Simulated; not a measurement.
# Co3YbB2, PBE: a self-consistent calculation at fixed positions

Program: an electronic-structure code (development build), plane waves with its own PAW datasets. The cell is strained, with displaced atoms. It was generated, and needn't be a real material.

## Input

Lengths are in Å, energies in eV and positions fractional. Keys for the starting density, mixing and convergence are left out.

```yaml
crystal:
  lattice:
    - [4.949692, -0.049898, 0.079767]
    - [-2.518059, 4.217927, -0.008169]
    - [0.048324, 0.022185, 2.9176]
  atoms:
    - { symbol: Co, position: [0.535382, 0.075084, 0.478738] }
    - { symbol: Co, position: [0.491235, 0.496581, 0.558428] }
    - { symbol: Co, position: [0.991543, 0.497526, 0.581345] }
    - { symbol: Yb, position: [0.005055, 0.043133, 0.939572] }
    - { symbol: B, position: [0.36845, 0.702136, 0.091427] }
    - { symbol: B, position: [0.713849, 0.322286, 0.993263] }
kpoints:
  mp_grid: { grid: [4, 4, 6], shift: [0.5, 0.0, 0.5] }
magnetization:
  spin_polarized: true
scf:
  occupations: { method: fermi_dirac, width: 0.0121 }
hamiltonian:
  pseudopotentials: { kind: paw }
  xc: pbe
basis:
  ecutwfc: 420
```

## Result

- Free energy: -29484.5723 eV per cell, -4914.0954 eV per atom (its zero depends on the PAW datasets)
- Energy extrapolated to zero smearing: -29484.5710 eV per cell
- Valence electrons: 81
- k-points at the start of the run: 48
- Spin: collinear, with every site's spin moment under 0.01 μB

Electrons near each atom are the smooth valence density's integral over a sphere (radii in Å: Co 1.39, Yb 1.40, B 1.15). The spheres may overlap, only waves up to 11 Å⁻¹ are summed, and the values aren't ionic charges.

| Atom | Electrons |
|---|---|
| Co 1 | 18.14 |
| Co 2 | 17.49 |
| Co 3 | 17.98 |
| Yb 4 | 22.49 |
| B 5 | 3.06 |
| B 6 | 4.16 |

Long-wave Fourier components of the smooth valence density, as its integral over the cell times exp(-iG·r), in electrons:

| h k l | d, Å | Re | Im |
|---|---|---|---|
| 1 -1 0 | 4.300 | 2.20 | 1.48 |
| 1 0 0 | 4.222 | 3.44 | 3.09 |
| 0 1 0 | 4.192 | 1.13 | -12.3 |
| 0 0 1 | 2.916 | -17.3 | 14.3 |
| 2 -1 0 | 2.473 | 4.49 | 0.29 |
| 1 -2 0 | 2.455 | 5.76 | -0.66 |
| 1 0 1 | 2.441 | 24.0 | 6.18 |
| 1 -1 1 | 2.437 | 20.7 | 11.3 |
| 1 1 0 | 2.412 | 6.60 | 2.37 |
| 0 1 1 | 2.412 | 23.7 | -3.87 |
| 1 -1 -1 | 2.391 | 22.5 | 0.59 |
| 0 1 -1 | 2.377 | 20.5 | 7.33 |
| 1 0 -1 | 2.360 | 23.4 | -10.8 |
| 2 -2 0 | 2.150 | 40.2 | 12.3 |

This state isn't known to be the ground state.
